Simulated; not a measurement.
# Te4K4Mn2, r2SCAN: a self-consistent calculation at fixed positions

Program: an electronic-structure code (development build), plane waves with its own PAW datasets. The cell is a slab in vacuum. It was generated, and needn't be a real material.

## Input

Lengths are in Å, energies in eV and positions fractional. Keys for the starting density, mixing and convergence are left out.

```yaml
crystal:
  lattice:
    - [6.713009, 0.0, 0.0]
    - [0.12193, 7.318658, 0.0]
    - [0.0, 0.0, 18.608981]
  atoms:
    - { symbol: Te, position: [0.773786, 0.456073, 0.107751] }
    - { symbol: Te, position: [0.736036, 0.09457, 0.263463] }
    - { symbol: Te, position: [0.241298, 0.439431, 0.275623] }
    - { symbol: Te, position: [0.217812, 0.04868, 0.118386] }
    - { symbol: K, position: [0.771396, 0.559444, 0.301649] }
    - { symbol: K, position: [0.73675, 0.922454, 0.078561] }
    - { symbol: K, position: [0.203368, 0.566104, 0.081422] }
    - { symbol: K, position: [0.206885, 0.890008, 0.294965] }
    - { symbol: Mn, position: [0.007689, 0.279303, 0.173735] }
    - { symbol: Mn, position: [0.480844, 0.277234, 0.175769] }
kpoints:
  mp_grid: { grid: [3, 3, 1], shift: [0.5, 0.5, 0.0] }
magnetization:
  spin_polarized: false
scf:
  occupations: { method: methfessel_paxton, width: 0.1901 }
  lower_state_search: "off"
hamiltonian:
  pseudopotentials: { kind: paw }
  xc: r2scan
basis:
  ecutwfc: 500
```

## Result

- Free energy: -41959.0806 eV per cell, -4195.9081 eV per atom (its zero depends on the PAW datasets)
- Energy extrapolated to zero smearing: -41959.0782 eV per cell
- Valence electrons: 130
- k-points at the start of the run: 5
- Spin: not polarised

Electrons near each atom are the smooth valence density's integral over a sphere (radii in Å: Te 1.40, K 1.40, Mn 1.40). The spheres may overlap, only waves up to 11 Å⁻¹ are summed, and the values aren't ionic charges.

| Atom | Electrons |
|---|---|
| Te 1 | 14.29 |
| Te 2 | 14.14 |
| Te 3 | 14.17 |
| Te 4 | 14.25 |
| K 5 | 7.83 |
| K 6 | 7.82 |
| K 7 | 7.87 |
| K 8 | 7.82 |
| Mn 9 | 14.61 |
| Mn 10 | 14.22 |

Long-wave Fourier components of the smooth valence density, as its integral over the cell times exp(-iG·r), in electrons:

| h k l | d, Å | Re | Im |
|---|---|---|---|
| 0 0 1 | 18.609 | 43.7 | -104 |
| 0 0 2 | 9.305 | -46.4 | -50.4 |
| 0 1 0 | 7.319 | -8.06 | -35.0 |
| 0 1 1 | 6.811 | -33.7 | -7.04 |
| 0 1 -1 | 6.811 | 31.0 | -19.8 |
| 1 0 0 | 6.712 | 9.26 | -1.74 |
| 1 0 1 | 6.314 | 1.94 | -5.71 |
| 1 0 -1 | 6.314 | 6.83 | 7.10 |
| 0 0 3 | 6.203 | -18.9 | 0.77 |
| 0 1 2 | 5.752 | -22.1 | 24.6 |
| 0 1 -2 | 5.752 | 27.3 | 23.0 |
| 1 0 2 | 5.444 | -0.74 | -1.44 |
| 1 0 -2 | 5.444 | 0.14 | 7.70 |
| 1 1 0 | 4.988 | -1.78 | 0.42 |

This state isn't known to be the ground state.
